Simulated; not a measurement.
# Sc2Si2O7, a composed functional +U: a self-consistent calculation at fixed positions

Program: an electronic-structure code (development build), plane waves with its own PAW datasets. The cell matches entry 1011147 of the Crystallography Open Database, at 0.970 times its volume per atom.

## Input

Lengths are in Å, energies in eV and positions fractional. Keys for the starting density, mixing and convergence are left out.

```yaml
crystal:
  lattice:
    - [3.247149, 4.247034, 0.0]
    - [3.247149, -4.247034, 0.0]
    - [1.065956, 0.0, -4.569848]
  atoms:
    - { symbol: Sc, position: [0.3, 0.7, 0.5] }
    - { symbol: Sc, position: [0.7, 0.3, 0.5] }
    - { symbol: Si, position: [0.222, 0.222, 0.064] }
    - { symbol: Si, position: [0.778, 0.778, 0.936] }
    - { symbol: O, position: [0.0, 0.0, 0.0] }
    - { symbol: O, position: [0.403, 0.403, 0.767] }
    - { symbol: O, position: [0.597, 0.597, 0.233] }
    - { symbol: O, position: [0.4, 0.1, 0.269] }
    - { symbol: O, position: [0.9, 0.6, 0.731] }
    - { symbol: O, position: [0.6, 0.9, 0.731] }
    - { symbol: O, position: [0.1, 0.4, 0.269] }
kpoints:
  mp_grid: { grid: [4, 4, 4], shift: [0.0, 0.0, 0.0] }
magnetization:
  spin_polarized: false
scf:
  occupations: { method: cold, width: 0.0224 }
  lower_state_search: "off"
hamiltonian:
  pseudopotentials: { kind: paw }
  xc: { exchange: slater, correlation: lda }
  hubbard:
    projectors: all-electron-ortho-atomic
    sites:
      - { species: Sc, l: d, u_eff: 7.69 }
      - { species: O, l: p, u_eff: 2.51 }
basis:
  ecutwfc: 420
```

## Result

- Free energy: -9285.7118 eV per cell, -844.1556 eV per atom (its zero depends on the PAW datasets)
- Energy extrapolated to zero smearing: -9285.7118 eV per cell
- Valence electrons: 72
- k-points at the start of the run: 24
- Spin: not polarised

Electrons near each atom are the smooth valence density's integral over a sphere (radii in Å: Sc 1.40, Si 1.40, O 0.95). The spheres may overlap, only waves up to 11 Å⁻¹ are summed, and the values aren't ionic charges.

| Atom | Electrons |
|---|---|
| Sc 1 | 9.59 |
| Sc 2 | 9.59 |
| Si 3 | 7.77 |
| Si 4 | 7.77 |
| O 5 | 6.11 |
| O 6 | 5.94 |
| O 7 | 5.94 |
| O 8 | 5.90 |
| O 9 | 5.90 |
| O 10 | 5.90 |
| O 11 | 5.90 |

Eigenvalues of the Hubbard occupation matrices (for one spin):

- Sc 1 3d: 0.05 0.06 0.06 0.15 0.16
- Sc 2 3d: 0.05 0.06 0.06 0.15 0.16
- O 5 2p: 0.84 0.91 0.91
- O 6 2p: 0.83 0.87 0.91
- O 7 2p: 0.83 0.87 0.91
- O 8 2p: 0.83 0.88 0.91
- O 9 2p: 0.83 0.88 0.91
- O 10 2p: 0.83 0.88 0.91
- O 11 2p: 0.83 0.88 0.91

Long-wave Fourier components of the smooth valence density, as its integral over the cell times exp(-iG·r), in electrons:

| h k l | d, Å | Re | Im |
|---|---|---|---|
| 0 1 0 | 5.073 | -8.11 | 0.00 |
| 1 0 0 | 5.073 | -8.11 | 0.00 |
| 0 0 1 | 4.570 | -8.34 | 0.00 |
| 1 -1 0 | 4.247 | 0.67 | 0.00 |
| 0 1 1 | 3.752 | 1.80 | 0.00 |
| 1 0 1 | 3.752 | 1.80 | 0.00 |
| 1 1 0 | 3.162 | -0.40 | 0.00 |
| 0 1 -1 | 3.124 | 14.5 | 0.00 |
| 1 0 -1 | 3.124 | 14.5 | 0.00 |
| 1 -1 1 | 3.111 | 18.3 | 0.00 |
| 1 -1 -1 | 3.111 | 18.3 | 0.00 |
| 1 1 1 | 2.930 | -15.2 | 0.00 |
| 1 -2 0 | 2.584 | 6.31 | 0.00 |
| 2 -1 0 | 2.584 | 6.31 | 0.00 |

This state isn't known to be the ground state.
